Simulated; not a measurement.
# Ga3Mg3La3, a composed functional: a self-consistent calculation at fixed positions

Program: an electronic-structure code (development build), plane waves with its own PAW datasets. The cell is a known structure type with other elements put in, at an estimated volume, with no exact symmetry. It was generated, and needn't be a real material.

## Input

Lengths are in Å, energies in eV and positions fractional. Keys for the starting density, mixing and convergence are left out.

```yaml
crystal:
  lattice:
    - [7.72851467, 0.03564485, -0.01041757]
    - [-3.83338742, 6.67576601, -0.02196477]
    - [-0.00629848, -0.01897027, 4.66281929]
  atoms:
    - { symbol: Ga, position: [0.30182, 0.659296, 0.472909] }
    - { symbol: Ga, position: [0.688681, 0.330283, 0.459052] }
    - { symbol: Ga, position: [0.016543, 0.015436, 0.993958] }
    - { symbol: Mg, position: [0.276233, 0.013393, 0.534272] }
    - { symbol: Mg, position: [0.763126, 0.768826, 0.504725] }
    - { symbol: Mg, position: [0.982296, 0.24484, 0.490061] }
    - { symbol: La, position: [0.588792, 0.027117, 0.983] }
    - { symbol: La, position: [0.438747, 0.42327, 0.014273] }
    - { symbol: La, position: [0.009157, 0.565465, 0.024823] }
kpoints:
  mp_grid: { grid: [3, 3, 4], shift: [0.5, 0.0, 0.5] }
magnetization:
  spin_polarized: false
scf:
  occupations: { method: fermi_dirac, width: 0.0582 }
  lower_state_search: "off"
hamiltonian:
  pseudopotentials: { kind: paw }
  xc: { exchange: { pbe: 0.18, slater: 0.82 }, correlation: vwn5 }
basis:
  ecutwfc: 420
```

## Result

- Free energy: -35267.9407 eV per cell, -3918.6601 eV per atom (its zero depends on the PAW datasets)
- Energy extrapolated to zero smearing: -35267.9260 eV per cell
- Valence electrons: 102
- k-points at the start of the run: 18
- Spin: not polarised

Electrons near each atom are the smooth valence density's integral over a sphere (radii in Å: Ga 1.40, Mg 1.40, La 1.40). The spheres may overlap, only waves up to 11 Å⁻¹ are summed, and the values aren't ionic charges.

| Atom | Electrons |
|---|---|
| Ga 1 | 12.04 |
| Ga 2 | 12.13 |
| Ga 3 | 11.93 |
| Mg 4 | 8.90 |
| Mg 5 | 8.83 |
| Mg 6 | 8.97 |
| La 7 | 8.21 |
| La 8 | 8.17 |
| La 9 | 8.22 |

Long-wave Fourier components of the smooth valence density, as its integral over the cell times exp(-iG·r), in electrons:

| h k l | d, Å | Re | Im |
|---|---|---|---|
| 1 0 0 | 6.720 | 5.09 | 0.46 |
| 0 1 0 | 6.693 | 2.95 | -4.43 |
| 1 -1 0 | 6.666 | -3.05 | -0.27 |
| 0 0 1 | 4.663 | -14.9 | -3.76 |
| 1 1 0 | 3.880 | 16.4 | -3.91 |
| 2 -1 0 | 3.864 | 13.6 | 9.00 |
| 1 -2 0 | 3.849 | 18.1 | -7.53 |
| 1 0 -1 | 3.842 | 3.92 | -1.54 |
| 0 1 -1 | 3.841 | 8.33 | -7.66 |
| 1 -1 1 | 3.824 | 12.4 | 1.99 |
| 1 0 1 | 3.819 | 7.40 | -1.01 |
| 1 -1 -1 | 3.818 | 10.6 | -4.12 |
| 0 1 1 | 3.811 | 6.00 | 4.69 |
| 2 0 0 | 3.360 | -2.20 | 0.86 |

This state isn't known to be the ground state.
